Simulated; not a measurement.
# Cl12Ir4, PBE: a self-consistent calculation at fixed positions

Program: an electronic-structure code (development build), plane waves with its own PAW datasets. The cell is a slab in vacuum. It was generated, and needn't be a real material.

## Input

Lengths are in Å, energies in eV and positions fractional. Keys for the starting density, mixing and convergence are left out.

```yaml
crystal:
  lattice:
    - [7.197894, 0.0, 0.0]
    - [3.122762, 10.819219, 0.0]
    - [0.0, 0.0, 16.383343]
  atoms:
    - { symbol: Cl, position: [0.904939, 0.923443, 0.064315] }
    - { symbol: Cl, position: [0.444257, 0.902776, 0.076937] }
    - { symbol: Cl, position: [0.584494, 0.572921, 0.091393] }
    - { symbol: Cl, position: [0.161888, 0.555244, 0.077558] }
    - { symbol: Cl, position: [0.659389, 0.086396, 0.219912] }
    - { symbol: Cl, position: [0.097563, 0.082299, 0.216406] }
    - { symbol: Cl, position: [0.941871, 0.433487, 0.22848] }
    - { symbol: Cl, position: [0.417013, 0.440711, 0.25317] }
    - { symbol: Ir, position: [0.454073, 0.916256, 0.235916] }
    - { symbol: Ir, position: [0.618452, 0.575949, 0.230558] }
    - { symbol: Ir, position: [0.096737, 0.116598, 0.070123] }
    - { symbol: Ir, position: [0.945247, 0.400728, 0.074122] }
    - { symbol: Cl, position: [0.338701, 0.74503, 0.233482] }
    - { symbol: Cl, position: [0.722492, 0.753889, 0.24249] }
    - { symbol: Cl, position: [0.218609, 0.246206, 0.04571] }
    - { symbol: Cl, position: [0.756559, 0.255526, 0.087398] }
kpoints:
  mp_grid: { grid: [3, 2, 1], shift: [0.0, 0.0, 0.0] }
magnetization:
  spin_polarized: false
scf:
  occupations: { method: fermi_dirac, width: 0.0468 }
  lower_state_search: "off"
hamiltonian:
  pseudopotentials: { kind: paw }
  xc: pbe
basis:
  ecutwfc: 420
```

## Result

- Free energy: -60690.5598 eV per cell, -3793.1600 eV per atom (its zero depends on the PAW datasets)
- Energy extrapolated to zero smearing: -60690.4835 eV per cell
- Valence electrons: 152
- k-points at the start of the run: 4
- Spin: not polarised

Electrons near each atom are the smooth valence density's integral over a sphere (radii in Å: Cl 1.28, Ir 1.40). The spheres may overlap, only waves up to 11 Å⁻¹ are summed, and the values aren't ionic charges.

| Atom | Electrons |
|---|---|
| Cl 1 | 6.01 |
| Cl 2 | 5.99 |
| Cl 3 | 6.15 |
| Cl 4 | 6.06 |
| Cl 5 | 6.04 |
| Cl 6 | 6.09 |
| Cl 7 | 6.12 |
| Cl 8 | 6.12 |
| Ir 9 | 15.64 |
| Ir 10 | 15.87 |
| Ir 11 | 16.03 |
| Ir 12 | 15.64 |
| Cl 13 | 6.29 |
| Cl 14 | 6.32 |
| Cl 15 | 6.79 |
| Cl 16 | 6.15 |

Long-wave Fourier components of the smooth valence density, as its integral over the cell times exp(-iG·r), in electrons:

| h k l | d, Å | Re | Im |
|---|---|---|---|
| 0 0 1 | 16.383 | 74.5 | -107 |
| 0 1 0 | 10.819 | -3.20 | -4.38 |
| 0 1 1 | 9.028 | 8.01 | -14.5 |
| 0 1 -1 | 9.028 | -8.17 | -21.2 |
| 0 0 2 | 8.192 | -25.6 | -69.6 |
| 1 0 0 | 6.916 | -2.29 | 3.46 |
| 1 1 0 | 6.736 | -7.18 | -54.5 |
| 0 1 2 | 6.531 | -9.82 | -27.4 |
| 0 1 -2 | 6.531 | 14.8 | -29.6 |
| 1 0 1 | 6.371 | 28.3 | 14.1 |
| 1 0 -1 | 6.371 | 14.2 | -20.3 |
| 1 1 1 | 6.230 | -42.8 | -23.2 |
| 1 1 -1 | 6.230 | 35.2 | -31.2 |
| 0 0 3 | 5.461 | -8.14 | -1.75 |

This state isn't known to be the ground state.
